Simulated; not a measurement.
# Mn2Ir2, r2SCAN: a self-consistent calculation at fixed positions

Program: an electronic-structure code (development build), plane waves with its own PAW datasets. The cell matches entry 1537920 of the Crystallography Open Database, at 1.042 times its volume per atom.

## Input

Lengths are in Å, energies in eV and positions fractional. Keys for the starting density, mixing and convergence are left out.

```yaml
crystal:
  lattice:
    - [3.908029, 0.0, 0.0]
    - [0.0, 3.908029, 0.0]
    - [0.0, 0.0, 3.693112]
  atoms:
    - { symbol: Mn, position: [0.0, 0.5, 0.5] }
    - { symbol: Mn, position: [0.5, 0.0, 0.5] }
    - { symbol: Ir, position: [0.0, 0.0, 0.0] }
    - { symbol: Ir, position: [0.5, 0.5, 0.0] }
kpoints:
  mp_grid: { grid: [5, 5, 5], shift: [0.5, 0.5, 0.0] }
magnetization:
  spin_polarized: false
scf:
  occupations: { method: fermi_dirac, width: 0.0846 }
  lower_state_search: "off"
hamiltonian:
  pseudopotentials: { kind: paw }
  xc: r2scan
basis:
  ecutwfc: 500
```

## Result

- Free energy: -31704.1918 eV per cell, -7926.0480 eV per atom (its zero depends on the PAW datasets)
- Energy extrapolated to zero smearing: -31704.1164 eV per cell
- Valence electrons: 64
- k-points at the start of the run: 18
- Spin: not polarised

Electrons near each atom are the smooth valence density's integral over a sphere (radii in Å: Mn 1.40, Ir 1.40). The spheres may overlap, only waves up to 11 Å⁻¹ are summed, and the values aren't ionic charges.

| Atom | Electrons |
|---|---|
| Mn 1 | 14.64 |
| Mn 2 | 14.64 |
| Ir 3 | 16.03 |
| Ir 4 | 16.03 |

Long-wave Fourier components of the smooth valence density, as its integral over the cell times exp(-iG·r), in electrons:

| h k l | d, Å | Re | Im |
|---|---|---|---|
| 0 0 1 | 3.693 | 0.34 | 0.00 |
| 1 1 0 | 2.763 | -1.44 | 0.00 |
| 1 -1 0 | 2.763 | -1.44 | 0.00 |
| 1 1 1 | 2.213 | 29.8 | 0.00 |
| 1 1 -1 | 2.213 | 29.8 | 0.00 |
| 1 -1 1 | 2.213 | 29.8 | 0.00 |
| 1 -1 -1 | 2.213 | 29.8 | 0.00 |
| 0 2 0 | 1.954 | 25.3 | 0.00 |
| 2 0 0 | 1.954 | 25.3 | 0.00 |
| 0 0 2 | 1.847 | 23.2 | 0.00 |
| 0 2 1 | 1.727 | -4.21 | 0.00 |
| 0 2 -1 | 1.727 | -4.21 | 0.00 |
| 2 0 1 | 1.727 | -4.21 | 0.00 |
| 2 0 -1 | 1.727 | -4.21 | 0.00 |

This state isn't known to be the ground state.
